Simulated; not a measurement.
# Gd4In2Ge4, PBE: a self-consistent calculation at fixed positions

Program: an electronic-structure code (development build), plane waves with its own PAW datasets. The cell is strained, with displaced atoms. It was generated, and needn't be a real material.

## Input

Lengths are in Å, energies in eV and positions fractional. Keys for the starting density, mixing and convergence are left out.

```yaml
crystal:
  lattice:
    - [7.26675, -0.011509, -0.004862]
    - [-0.011509, 7.255891, -0.002762]
    - [-0.002802, -0.001592, 4.179385]
  atoms:
    - { symbol: Gd, position: [0.169152, 0.654842, 0.482552] }
    - { symbol: Gd, position: [0.324862, 0.129937, 0.418257] }
    - { symbol: Gd, position: [0.837397, 0.312979, 0.506332] }
    - { symbol: Gd, position: [0.695578, 0.837544, 0.452897] }
    - { symbol: In, position: [0.986549, 0.007831, 0.966606] }
    - { symbol: In, position: [0.525349, 0.504814, 0.005594] }
    - { symbol: Ge, position: [0.366083, 0.836753, 0.998957] }
    - { symbol: Ge, position: [0.126414, 0.405896, 0.977303] }
    - { symbol: Ge, position: [0.618356, 0.118101, 0.962494] }
    - { symbol: Ge, position: [0.856986, 0.616279, 0.01936] }
kpoints:
  mp_grid: { grid: [3, 3, 4], shift: [0.5, 0.5, 0.5] }
magnetization:
  spin_polarized: false
scf:
  occupations: { method: fermi_dirac }
  lower_state_search: "off"
hamiltonian:
  pseudopotentials: { kind: paw }
  xc: pbe
basis:
  ecutwfc: 420
```

## Result

- Free energy: -65682.2056 eV per cell, -6568.2206 eV per atom (its zero depends on the PAW datasets)
- Energy extrapolated to zero smearing: -65680.5903 eV per cell
- Valence electrons: 154
- k-points at the start of the run: 18
- Spin: not polarised

Electrons near each atom are the smooth valence density's integral over a sphere (radii in Å: Gd 1.40, In 1.40, Ge 1.40). The spheres may overlap, only waves up to 11 Å⁻¹ are summed, and the values aren't ionic charges.

| Atom | Electrons |
|---|---|
| Gd 1 | 15.99 |
| Gd 2 | 15.90 |
| Gd 3 | 15.94 |
| Gd 4 | 15.98 |
| In 5 | 11.53 |
| In 6 | 11.60 |
| Ge 7 | 13.11 |
| Ge 8 | 13.16 |
| Ge 9 | 13.12 |
| Ge 10 | 13.25 |

Long-wave Fourier components of the smooth valence density, as its integral over the cell times exp(-iG·r), in electrons:

| h k l | d, Å | Re | Im |
|---|---|---|---|
| 1 0 0 | 7.267 | 2.64 | 3.33 |
| 0 1 0 | 7.256 | 0.01 | 4.01 |
| 1 -1 0 | 5.143 | -19.6 | 3.32 |
| 1 1 0 | 5.126 | -13.6 | -0.54 |
| 0 0 1 | 4.179 | 13.1 | -6.75 |
| 2 0 0 | 3.633 | -14.5 | 1.03 |
| 0 2 0 | 3.628 | -0.50 | -7.29 |
| 1 0 -1 | 3.625 | -1.15 | -3.43 |
| 0 1 -1 | 3.623 | -9.20 | 3.86 |
| 1 0 1 | 3.621 | -7.58 | 4.61 |
| 0 1 1 | 3.620 | -1.80 | 0.47 |
| 2 -1 0 | 3.253 | -3.63 | 12.8 |
| 1 -2 0 | 3.250 | 8.80 | -5.43 |
| 2 1 0 | 3.245 | 0.45 | 0.79 |

This state isn't known to be the ground state.
